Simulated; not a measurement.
# Ni4Na8O8, PBE +U: a self-consistent calculation at fixed positions

Program: an electronic-structure code (development build), plane waves with its own PAW datasets. The cell matches entry 1528248 of the Crystallography Open Database, at 1.040 times its volume per atom.

## Input

Lengths are in Å, energies in eV and positions fractional. Keys for the starting density, mixing and convergence are left out.

```yaml
crystal:
  lattice:
    - [2.8571955, 0.0, 0.0]
    - [1.42859775, -5.13687276, -8.38921232]
    - [1.42859775, 5.13687276, -8.38921232]
  atoms:
    - { symbol: Ni, position: [0.0, 0.8781, 0.1219] }
    - { symbol: Ni, position: [0.5, 0.3781, 0.6219] }
    - { symbol: Ni, position: [0.25, 0.8719, 0.6281] }
    - { symbol: Ni, position: [0.75, 0.3719, 0.1281] }
    - { symbol: Na, position: [0.4237, 0.1819, 0.9707] }
    - { symbol: Na, position: [0.9237, 0.6819, 0.4707] }
    - { symbol: Na, position: [0.1737, 0.2207, 0.4319] }
    - { symbol: Na, position: [0.6737, 0.7207, 0.9319] }
    - { symbol: Na, position: [0.3347, 0.5174, 0.8132] }
    - { symbol: Na, position: [0.8347, 0.0174, 0.3132] }
    - { symbol: Na, position: [0.0847, 0.0632, 0.7674] }
    - { symbol: Na, position: [0.5847, 0.5632, 0.2674] }
    - { symbol: O, position: [0.29505, 0.22505, 0.18485] }
    - { symbol: O, position: [0.79505, 0.72505, 0.68485] }
    - { symbol: O, position: [0.04505, 0.43485, 0.47505] }
    - { symbol: O, position: [0.54505, 0.93485, 0.97505] }
    - { symbol: O, position: [0.2039, 0.5166, 0.0756] }
    - { symbol: O, position: [0.7039, 0.0166, 0.5756] }
    - { symbol: O, position: [0.4539, 0.8256, 0.2666] }
    - { symbol: O, position: [0.9539, 0.3256, 0.7666] }
kpoints:
  mp_grid: { grid: [6, 2, 2], shift: [0.5, 0.5, 0.5] }
magnetization:
  spin_polarized: true
scf:
  occupations: { method: fermi_dirac }
hamiltonian:
  pseudopotentials: { kind: paw }
  xc: pbe
  hubbard:
    projectors: all-electron-ortho-atomic
    sites: [{ species: Ni, l: d, u_eff: 5.92 }]
basis:
  ecutwfc: 420
```

## Result

- Free energy: -39785.5186 eV per cell, -1989.2759 eV per atom (its zero depends on the PAW datasets)
- Energy extrapolated to zero smearing: -39785.5186 eV per cell
- Valence electrons: 192
- k-points at the start of the run: 9
- Spin: collinear, with every site's spin moment under 0.01 μB

Electrons near each atom are the smooth valence density's integral over a sphere (radii in Å: Ni 1.38, Na 1.40, O 0.95). The spheres may overlap, only waves up to 11 Å⁻¹ are summed, and the values aren't ionic charges.

| Atom | Electrons |
|---|---|
| Ni 1 | 18.26 |
| Ni 2 | 18.26 |
| Ni 3 | 18.26 |
| Ni 4 | 18.26 |
| Na 5 | 8.46 |
| Na 6 | 8.46 |
| Na 7 | 8.46 |
| Na 8 | 8.46 |
| Na 9 | 8.40 |
| Na 10 | 8.40 |
| Na 11 | 8.40 |
| Na 12 | 8.40 |
| O 13 | 5.66 |
| O 14 | 5.66 |
| O 15 | 5.66 |
| O 16 | 5.66 |
| O 17 | 5.65 |
| O 18 | 5.65 |
| O 19 | 5.65 |
| O 20 | 5.65 |

Long-wave Fourier components of the smooth valence density, as its integral over the cell times exp(-iG·r), in electrons:

| h k l | d, Å | Re | Im |
|---|---|---|---|
| 0 1 -1 | 5.137 | 2.02 | 0.00 |
| 0 0 2 | 4.381 | -2.76 | -42.0 |
| 0 2 0 | 4.381 | 2.76 | 42.0 |
| 0 2 2 | 4.195 | 52.8 | -2.97 |
| 0 1 3 | 3.249 | 4.78 | 20.1 |
| 0 3 1 | 3.249 | 4.78 | 20.1 |
| 1 0 1 | 2.753 | 12.5 | 0.00 |
| 1 1 0 | 2.753 | 12.5 | 0.00 |
| 1 0 -1 | 2.615 | -22.5 | 19.1 |
| 1 1 2 | 2.615 | -22.5 | -19.1 |
| 1 2 1 | 2.615 | 22.5 | 19.1 |
| 1 -1 0 | 2.615 | 22.5 | -19.1 |
| 0 2 -2 | 2.568 | -66.6 | 0.00 |
| 0 2 4 | 2.456 | 5.75 | -92.6 |

This state isn't known to be the ground state.
